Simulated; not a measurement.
# ScNi2B2, BLYP +U: a self-consistent calculation at fixed positions

Program: an electronic-structure code (development build), plane waves with its own PAW datasets. The cell is a known structure type with other elements put in, then strained and with its atoms displaced. It was generated, and needn't be a real material.

## Input

Lengths are in Å, energies in eV and positions fractional. Keys for the starting density, mixing and convergence are left out.

```yaml
crystal:
  lattice:
    - [0.008002, 3.439159, -0.010841]
    - [3.286372, 0.008002, 0.046621]
    - [1.587658, 1.737423, -4.278386]
  atoms:
    - { symbol: Sc, position: [0.007956, 0.99344, 0.008601] }
    - { symbol: Ni, position: [0.744542, 0.256406, 0.495995] }
    - { symbol: Ni, position: [0.269496, 0.745897, 0.494149] }
    - { symbol: B, position: [0.38588, 0.385237, 0.247565] }
    - { symbol: B, position: [0.619644, 0.63038, 0.75484] }
kpoints:
  mp_grid: { grid: [6, 6, 4], shift: [0.0, 0.5, 0.5] }
magnetization:
  spin_polarized: false
scf:
  occupations: { method: cold, width: 0.0261 }
  lower_state_search: "off"
hamiltonian:
  pseudopotentials: { kind: paw }
  xc: blyp
  hubbard:
    projectors: all-electron-ortho-atomic
    sites: [{ species: Ni, l: d, u_eff: 5.02 }]
basis:
  ecutwfc: 420
```

## Result

- Free energy: -14147.3744 eV per cell, -2829.4749 eV per atom (its zero depends on the PAW datasets)
- Energy extrapolated to zero smearing: -14147.3744 eV per cell
- Valence electrons: 53
- k-points at the start of the run: 72
- Spin: not polarised

Electrons near each atom are the smooth valence density's integral over a sphere (radii in Å: Sc 1.40, Ni 1.38, B 1.15). The spheres may overlap, only waves up to 11 Å⁻¹ are summed, and the values aren't ionic charges.

| Atom | Electrons |
|---|---|
| Sc 1 | 9.89 |
| Ni 2 | 18.81 |
| Ni 3 | 18.82 |
| B 4 | 3.18 |
| B 5 | 3.07 |

Eigenvalues of the Hubbard occupation matrices (for one spin):

- Ni 2 3d: 0.84 0.89 0.89 0.90 0.92
- Ni 3 3d: 0.84 0.88 0.89 0.90 0.92

Long-wave Fourier components of the smooth valence density, as its integral over the cell times exp(-iG·r), in electrons:

| h k l | d, Å | Re | Im |
|---|---|---|---|
| 0 0 1 | 4.295 | -23.0 | -1.42 |
| 1 0 1 | 3.200 | 6.61 | -0.68 |
| 1 0 0 | 3.186 | 2.17 | -0.21 |
| 0 1 0 | 3.098 | 3.48 | 0.39 |
| 0 1 1 | 3.040 | 5.46 | 0.07 |
| 1 1 1 | 2.381 | -17.2 | 0.03 |
| 1 -1 0 | 2.370 | -17.1 | 0.49 |
| 1 0 2 | 2.208 | 4.12 | -0.79 |
| 1 0 -1 | 2.193 | 7.44 | -0.14 |
| 0 1 -1 | 2.189 | 6.14 | 0.37 |
| 0 0 2 | 2.147 | 25.2 | 0.92 |
| 0 1 2 | 2.129 | 4.30 | -0.41 |
| 1 -1 1 | 2.097 | 26.0 | -0.76 |
| 1 1 0 | 2.097 | 26.2 | -1.15 |

This state isn't known to be the ground state.
